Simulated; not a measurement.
# TmOs2Ru2, PBE: a self-consistent calculation at fixed positions

Program: an electronic-structure code (development build), plane waves with its own PAW datasets. The cell is a known structure type with other elements put in, at an estimated volume. It was generated, and needn't be a real material.

## Input

Lengths are in Å, energies in eV and positions fractional. Keys for the starting density, mixing and convergence are left out.

```yaml
crystal:
  lattice:
    - [0.0, 4.077825, 0.0]
    - [4.077825, 0.0, 0.0]
    - [2.038912, 2.038912, -4.753742]
  atoms:
    - { symbol: Tm, position: [0.0, 0.0, 0.0] }
    - { symbol: Os, position: [0.75, 0.25, 0.5] }
    - { symbol: Os, position: [0.25, 0.75, 0.5] }
    - { symbol: Ru, position: [0.375, 0.375, 0.25] }
    - { symbol: Ru, position: [0.625, 0.625, 0.75] }
kpoints:
  mp_grid: { grid: [5, 5, 4], shift: [0.0, 0.0, 0.5] }
magnetization:
  spin_polarized: false
scf:
  occupations: { method: cold, width: 0.0472 }
  lower_state_search: "off"
hamiltonian:
  pseudopotentials: { kind: paw }
  xc: pbe
basis:
  ecutwfc: 420
```

## Result

- Free energy: -47434.9874 eV per cell, -9486.9975 eV per atom (its zero depends on the PAW datasets)
- Energy extrapolated to zero smearing: -47434.9943 eV per cell
- Valence electrons: 87
- k-points at the start of the run: 30
- Spin: not polarised

Electrons near each atom are the smooth valence density's integral over a sphere (radii in Å: Tm 1.40, Os 1.40, Ru 1.40). The spheres may overlap, only waves up to 11 Å⁻¹ are summed, and the values aren't ionic charges.

| Atom | Electrons |
|---|---|
| Tm 1 | 21.01 |
| Os 2 | 15.49 |
| Os 3 | 15.49 |
| Ru 4 | 16.10 |
| Ru 5 | 16.10 |

Long-wave Fourier components of the smooth valence density, as its integral over the cell times exp(-iG·r), in electrons:

| h k l | d, Å | Re | Im |
|---|---|---|---|
| 0 0 1 | 4.754 | -5.81 | 0.00 |
| 0 1 0 | 3.748 | 1.52 | 0.00 |
| 1 0 0 | 3.748 | 1.52 | 0.00 |
| 0 1 1 | 3.748 | 1.52 | 0.00 |
| 1 0 1 | 3.748 | 1.52 | 0.00 |
| 1 1 1 | 2.884 | 16.5 | 0.00 |
| 1 -1 0 | 2.884 | 16.5 | 0.00 |
| 0 1 2 | 2.502 | 25.3 | 0.00 |
| 1 0 2 | 2.502 | 25.3 | 0.00 |
| 0 1 -1 | 2.502 | 25.3 | 0.00 |
| 1 0 -1 | 2.502 | 25.3 | 0.00 |
| 1 1 0 | 2.465 | 28.1 | 0.00 |
| 1 1 2 | 2.465 | 28.1 | 0.00 |
| 1 -1 1 | 2.465 | 28.1 | 0.00 |

This state isn't known to be the ground state.
